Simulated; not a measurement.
# Pd3Tl3Dy3, r2SCAN: a self-consistent calculation at fixed positions

Program: an electronic-structure code (development build), plane waves with its own PAW datasets. The cell is strained, with displaced atoms. It was generated, and needn't be a real material.

## Input

Lengths are in Å, energies in eV and positions fractional. Keys for the starting density, mixing and convergence are left out.

```yaml
crystal:
  lattice:
    - [7.714087, 0.073603, -0.003441]
    - [-3.793302, 6.612681, -0.012696]
    - [-0.001662, -0.008043, 3.676592]
  atoms:
    - { symbol: Pd, position: [0.991601, 0.028291, 0.485773] }
    - { symbol: Pd, position: [0.338792, 0.657626, 0.977378] }
    - { symbol: Pd, position: [0.658979, 0.316478, 0.998984] }
    - { symbol: Tl, position: [0.235303, 0.007868, 0.986322] }
    - { symbol: Tl, position: [0.767716, 0.757972, 0.03419] }
    - { symbol: Tl, position: [0.037675, 0.235554, 0.985642] }
    - { symbol: Dy, position: [0.629303, 0.003896, 0.519274] }
    - { symbol: Dy, position: [0.396022, 0.412002, 0.549258] }
    - { symbol: Dy, position: [0.966249, 0.592906, 0.450222] }
kpoints:
  mp_grid: { grid: [3, 3, 5], shift: [0.0, 0.0, 0.0] }
magnetization:
  spin_polarized: false
scf:
  occupations: { method: fermi_dirac }
  lower_state_search: standard
hamiltonian:
  pseudopotentials: { kind: paw }
  xc: r2scan
basis:
  ecutwfc: 500
```

## Result

- Free energy: -87175.7425 eV per cell, -9686.1936 eV per atom (its zero depends on the PAW datasets)
- Energy extrapolated to zero smearing: -87175.2697 eV per cell
- Valence electrons: 153
- k-points at the start of the run: 23
- Spin: not polarised

Electrons near each atom are the smooth valence density's integral over a sphere (radii in Å: Pd 1.40, Tl 1.40, Dy 1.40). The spheres may overlap, only waves up to 11 Å⁻¹ are summed, and the values aren't ionic charges.

| Atom | Electrons |
|---|---|
| Pd 1 | 18.08 |
| Pd 2 | 17.37 |
| Pd 3 | 17.38 |
| Tl 4 | 11.53 |
| Tl 5 | 11.63 |
| Tl 6 | 11.90 |
| Dy 7 | 17.91 |
| Dy 8 | 17.97 |
| Dy 9 | 17.87 |

Long-wave Fourier components of the smooth valence density, as its integral over the cell times exp(-iG·r), in electrons:

| h k l | d, Å | Re | Im |
|---|---|---|---|
| 1 0 0 | 6.728 | 3.05 | 3.94 |
| 0 1 0 | 6.649 | 1.06 | -4.67 |
| 1 -1 0 | 6.617 | 9.20 | 5.44 |
| 1 1 0 | 3.875 | 13.2 | 14.8 |
| 2 -1 0 | 3.857 | 19.3 | -21.3 |
| 1 -2 0 | 3.812 | 12.2 | 18.4 |
| 0 0 1 | 3.677 | -3.19 | 2.19 |
| 2 0 0 | 3.364 | 8.59 | 3.14 |
| 0 2 0 | 3.324 | 15.6 | -8.99 |
| 2 -2 0 | 3.309 | 5.00 | 11.9 |
| 1 0 -1 | 3.230 | -16.1 | 2.77 |
| 0 1 -1 | 3.223 | -12.5 | 0.57 |
| 1 0 1 | 3.222 | -4.01 | -16.9 |
| 1 -1 1 | 3.216 | -13.6 | -1.82 |

This state isn't known to be the ground state.
